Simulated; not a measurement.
# Ba4W2Ni2O12, a composed functional: a self-consistent calculation at fixed positions

Program: an electronic-structure code (development build), plane waves with its own PAW datasets. The cell is strained, with displaced atoms. It was generated, and needn't be a real material.

## Input

Lengths are in Å, energies in eV and positions fractional. Keys for the starting density, mixing and convergence are left out.

```yaml
crystal:
  lattice:
    - [-4.074157, -0.079502, 3.930147]
    - [4.037961, 0.09681, 3.893951]
    - [0.176312, 7.986696, 0.017307]
  atoms:
    - { symbol: Ba, position: [0.993822, 0.497924, 0.238171] }
    - { symbol: Ba, position: [0.486174, 0.996444, 0.75079] }
    - { symbol: Ba, position: [0.997345, 0.491549, 0.74712] }
    - { symbol: Ba, position: [0.510953, 0.001928, 0.267614] }
    - { symbol: W, position: [0.996099, 0.022867, 0.002992] }
    - { symbol: W, position: [0.491054, 0.484351, 0.512277] }
    - { symbol: Ni, position: [0.00652, 0.995742, 0.493387] }
    - { symbol: Ni, position: [0.496688, 0.514314, 0.010148] }
    - { symbol: O, position: [0.262194, 0.754416, 0.520643] }
    - { symbol: O, position: [0.73955, 0.268462, 0.000644] }
    - { symbol: O, position: [0.998376, 0.008688, 0.251144] }
    - { symbol: O, position: [0.520743, 0.511236, 0.761763] }
    - { symbol: O, position: [0.246409, 0.75311, 0.006977] }
    - { symbol: O, position: [0.729439, 0.264367, 0.500905] }
    - { symbol: O, position: [0.006324, 0.994741, 0.747608] }
    - { symbol: O, position: [0.507869, 0.482891, 0.237697] }
    - { symbol: O, position: [0.261153, 0.240075, 0.985319] }
    - { symbol: O, position: [0.752523, 0.745102, 0.471413] }
    - { symbol: O, position: [0.256146, 0.250965, 0.493941] }
    - { symbol: O, position: [0.741177, 0.754705, 0.00277] }
kpoints:
  mp_grid: { grid: [3, 3, 3], shift: [0.5, 0.0, 0.5] }
magnetization:
  spin_polarized: false
scf:
  occupations: { method: gaussian, width: 0.014 }
  lower_state_search: "off"
hamiltonian:
  pseudopotentials: { kind: paw }
  xc: { exchange: r2scan, correlation: pbe }
total_charge: -2
basis:
  ecutwfc: 500
```

## Result

- Free energy: -63146.7776 eV per cell, -3157.3389 eV per atom (its zero depends on the PAW datasets)
- Energy extrapolated to zero smearing: -63146.7764 eV per cell
- Valence electrons: 178
- k-points at the start of the run: 14
- Spin: not polarised

Electrons near each atom are the smooth valence density's integral over a sphere (radii in Å: Ba 1.40, W 1.40, Ni 1.38, O 0.95). The spheres may overlap, only waves up to 11 Å⁻¹ are summed, and the values aren't ionic charges.

| Atom | Electrons |
|---|---|
| Ba 1 | 7.50 |
| Ba 2 | 7.51 |
| Ba 3 | 7.48 |
| Ba 4 | 7.51 |
| W 5 | 12.98 |
| W 6 | 13.29 |
| Ni 7 | 18.16 |
| Ni 8 | 18.61 |
| O 9 | 5.79 |
| O 10 | 5.77 |
| O 11 | 5.81 |
| O 12 | 5.78 |
| O 13 | 5.76 |
| O 14 | 5.85 |
| O 15 | 5.77 |
| O 16 | 5.79 |
| O 17 | 5.82 |
| O 18 | 5.78 |
| O 19 | 5.88 |
| O 20 | 5.79 |

Long-wave Fourier components of the smooth valence density, as its integral over the cell times exp(-iG·r), in electrons:

| h k l | d, Å | Re | Im |
|---|---|---|---|
| 0 0 1 | 7.981 | 0.49 | -1.36 |
| 1 0 0 | 5.655 | -2.15 | -0.23 |
| 0 1 0 | 5.604 | -0.50 | -1.28 |
| 1 0 -1 | 4.675 | -13.4 | 1.85 |
| 0 1 1 | 4.660 | -12.9 | 0.21 |
| 1 0 1 | 4.556 | -8.08 | 0.58 |
| 0 1 -1 | 4.515 | -12.3 | 1.11 |
| 1 -1 0 | 4.053 | 48.4 | -2.05 |
| 0 0 2 | 3.990 | 47.9 | -1.21 |
| 1 1 0 | 3.912 | 48.2 | -3.22 |
| 1 -1 -1 | 3.679 | -0.06 | 6.41 |
| 1 -1 1 | 3.551 | 1.10 | 1.95 |
| 1 1 1 | 3.519 | 2.70 | -3.31 |
| 1 1 -1 | 3.506 | -1.05 | -3.33 |

This state isn't known to be the ground state.
